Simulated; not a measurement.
# Cd2Ba4, RPBE with spin-orbit coupling: a self-consistent calculation at fixed positions

Program: an electronic-structure code (development build), plane waves with its own PAW datasets. The cell is strained, with displaced atoms. It was generated, and needn't be a real material.

## Input

Lengths are in Å, energies in eV and positions fractional. Keys for the starting density, mixing and convergence are left out.

```yaml
crystal:
  lattice:
    - [-2.180701, 2.336943, 7.634096]
    - [4.351565, -0.000854, -0.002525]
    - [-0.001708, 8.6262, 0.20232]
  atoms:
    - { symbol: Cd, position: [0.005149, 0.995582, 0.992255] }
    - { symbol: Cd, position: [0.000156, 0.997307, 0.500474] }
    - { symbol: Ba, position: [0.743523, 0.373359, 0.311494] }
    - { symbol: Ba, position: [0.755177, 0.378628, 0.811704] }
    - { symbol: Ba, position: [0.252071, 0.62487, 0.187476] }
    - { symbol: Ba, position: [0.253582, 0.621494, 0.694174] }
kpoints:
  mp_grid: { grid: [3, 4, 3], shift: [0.0, 0.0, 0.5] }
magnetization:
  noncollinear: true
  spin_orbit: true
scf:
  occupations: { method: fermi_dirac, width: 0.0535 }
hamiltonian:
  pseudopotentials: { kind: paw_fr }
  xc: rpbe
basis:
  ecutwfc: 420
```

## Result

- Free energy: -40387.7773 eV per cell, -6731.2962 eV per atom (its zero depends on the PAW datasets)
- Energy extrapolated to zero smearing: -40387.7347 eV per cell
- Valence electrons: 80
- k-points at the start of the run: 19
- Spin: spinor wavefunctions, with every site's spin moment under 0.01 μB

Electrons near each atom are the smooth valence density's integral over a sphere (radii in Å: Cd 1.40, Ba 1.40). The spheres may overlap, only waves up to 11 Å⁻¹ are summed, and the values aren't ionic charges.

| Atom | Electrons |
|---|---|
| Cd 1 | 18.73 |
| Cd 2 | 18.71 |
| Ba 3 | 7.35 |
| Ba 4 | 7.36 |
| Ba 5 | 7.36 |
| Ba 6 | 7.36 |

Long-wave Fourier components of the smooth valence density, as its integral over the cell times exp(-iG·r), in electrons:

| h k l | d, Å | Re | Im |
|---|---|---|---|
| 0 0 1 | 8.189 | 0.32 | 1.11 |
| 1 0 0 | 7.576 | 37.1 | -0.64 |
| 1 0 1 | 6.715 | 0.35 | 0.54 |
| 1 0 -1 | 4.851 | 0.04 | -2.01 |
| 1 0 2 | 4.197 | 17.6 | 1.26 |
| 1 -1 0 | 4.184 | 17.3 | -1.12 |
| 0 1 0 | 4.181 | 16.9 | 0.68 |
| 0 0 2 | 4.095 | 16.6 | 1.70 |
| 2 0 1 | 3.944 | -0.97 | -0.01 |
| 1 -1 1 | 3.864 | -0.51 | 0.21 |
| 0 1 1 | 3.862 | -0.29 | 0.94 |
| 2 0 0 | 3.788 | 11.5 | -0.76 |
| 1 -1 -1 | 3.601 | -0.05 | -1.21 |
| 0 1 -1 | 3.599 | -0.07 | -0.23 |

This state isn't known to be the ground state.
